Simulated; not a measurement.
# BIn3, a composed functional: a self-consistent calculation at fixed positions

Program: an electronic-structure code (development build), plane waves with its own PAW datasets. The cell is a known structure type with other elements put in, at an estimated volume. It was generated, and needn't be a real material.

## Input

Lengths are in Å, energies in eV and positions fractional. Keys for the starting density, mixing and convergence are left out.

```yaml
crystal:
  lattice:
    - [4.311344, 0.0, 0.0]
    - [0.0, 4.311344, 0.0]
    - [0.0, 0.0, 4.311344]
  atoms:
    - { symbol: B, position: [0.0, 0.0, 0.0] }
    - { symbol: In, position: [0.0, 0.5, 0.5] }
    - { symbol: In, position: [0.5, 0.0, 0.5] }
    - { symbol: In, position: [0.5, 0.5, 0.0] }
kpoints:
  mp_grid: { grid: [4, 4, 4], shift: [0.5, 0.5, 0.5] }
magnetization:
  spin_polarized: false
scf:
  occupations: { method: methfessel_paxton, width: 0.0497 }
  lower_state_search: "off"
hamiltonian:
  pseudopotentials: { kind: paw }
  xc: { exchange: pbe, correlation: none }
basis:
  ecutwfc: 420
```

## Result

- Free energy: -16725.2095 eV per cell, -4181.3024 eV per atom (its zero depends on the PAW datasets)
- Energy extrapolated to zero smearing: -16725.2084 eV per cell
- Valence electrons: 42
- k-points at the start of the run: 4
- Spin: not polarised

Electrons near each atom are the smooth valence density's integral over a sphere (radii in Å: B 1.15, In 1.40). The spheres may overlap, only waves up to 11 Å⁻¹ are summed, and the values aren't ionic charges.

| Atom | Electrons |
|---|---|
| B 1 | 2.19 |
| In 2 | 11.51 |
| In 3 | 11.51 |
| In 4 | 11.51 |

Long-wave Fourier components of the smooth valence density, as its integral over the cell times exp(-iG·r), in electrons:

| h k l | d, Å | Re | Im |
|---|---|---|---|
| 0 0 1 | 4.311 | -7.67 | 0.00 |
| 0 1 0 | 4.311 | -7.67 | 0.00 |
| 1 0 0 | 4.311 | -7.67 | 0.00 |
| 0 1 1 | 3.049 | -6.28 | 0.00 |
| 0 1 -1 | 3.049 | -6.28 | 0.00 |
| 1 0 1 | 3.049 | -6.28 | 0.00 |
| 1 0 -1 | 3.049 | -6.28 | 0.00 |
| 1 1 0 | 3.049 | -6.28 | 0.00 |
| 1 -1 0 | 3.049 | -6.28 | 0.00 |
| 1 1 1 | 2.489 | 19.6 | 0.00 |
| 1 1 -1 | 2.489 | 19.6 | 0.00 |
| 1 -1 1 | 2.489 | 19.6 | 0.00 |
| 1 -1 -1 | 2.489 | 19.6 | 0.00 |
| 0 0 2 | 2.156 | 16.2 | 0.00 |

This state isn't known to be the ground state.
